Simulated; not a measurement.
# CeN, a composed functional: a self-consistent calculation at fixed positions

Program: an electronic-structure code (development build), plane waves with its own PAW datasets. The cell matches entry 9008612 of the Crystallography Open Database, at 0.974 times its volume per atom.

## Input

Lengths are in Å, energies in eV and positions fractional. Keys for the starting density, mixing and convergence are left out.

```yaml
crystal:
  lattice:
    - [0.0, 2.483141, 2.483141]
    - [2.483141, 0.0, 2.483141]
    - [2.483141, 2.483141, 0.0]
  atoms:
    - { symbol: Ce, position: [0.0, 0.0, 0.0] }
    - { symbol: "N", position: [0.5, 0.5, 0.5] }
kpoints:
  mp_grid: { grid: [4, 4, 4], shift: [0, 0, 0] }
magnetization:
  spin_polarized: false
scf:
  occupations: { method: fermi_dirac }
hamiltonian:
  pseudopotentials: { kind: paw }
  xc:
    exchange: pbe
    correlation: pbe
    exx: { coeff: 0.301, omega: 0.186 }
basis:
  ecutwfc: 420
```

## Result

The hybrid ran on the mesh above. Its free energy and density were then corrected to a 6×6×6 mesh, by adding the change that a PBE run showed between the two meshes.

- Free energy: -6966.1044 eV per cell, -3483.0522 eV per atom (its zero depends on the PAW datasets)
- Valence electrons: 17
- k-points at the start of the run: 8
- Spin: not polarised

Electrons near each atom are the smooth valence density's integral over a sphere (radii in Å: Ce 1.40, N 1.02). The spheres may overlap, only waves up to 11 Å⁻¹ are summed, and the values aren't ionic charges.

| Atom | Electrons |
|---|---|
| Ce 1 | 9.38 |
| N 2 | 4.87 |

Long-wave Fourier components of the smooth valence density, as its integral over the cell times exp(-iG·r), in electrons:

| h k l | d, Å | Re | Im |
|---|---|---|---|
| 0 0 1 | 2.867 | 0.72 | 0.00 |
| 0 1 0 | 2.867 | 0.72 | 0.00 |
| 1 0 0 | 2.867 | 0.72 | 0.00 |
| 1 1 1 | 2.867 | 0.72 | 0.00 |
| 0 1 1 | 2.483 | 5.81 | 0.00 |
| 1 0 1 | 2.483 | 5.81 | 0.00 |
| 1 1 0 | 2.483 | 5.81 | 0.00 |
| 0 1 -1 | 1.756 | 2.03 | 0.00 |
| 1 0 -1 | 1.756 | 2.03 | 0.00 |
| 1 1 2 | 1.756 | 2.03 | 0.00 |
| 1 -1 0 | 1.756 | 2.03 | 0.00 |
| 1 2 1 | 1.756 | 2.03 | 0.00 |
| 2 1 1 | 1.756 | 2.03 | 0.00 |
| 0 1 2 | 1.497 | -1.26 | 0.00 |

This state isn't known to be the ground state.
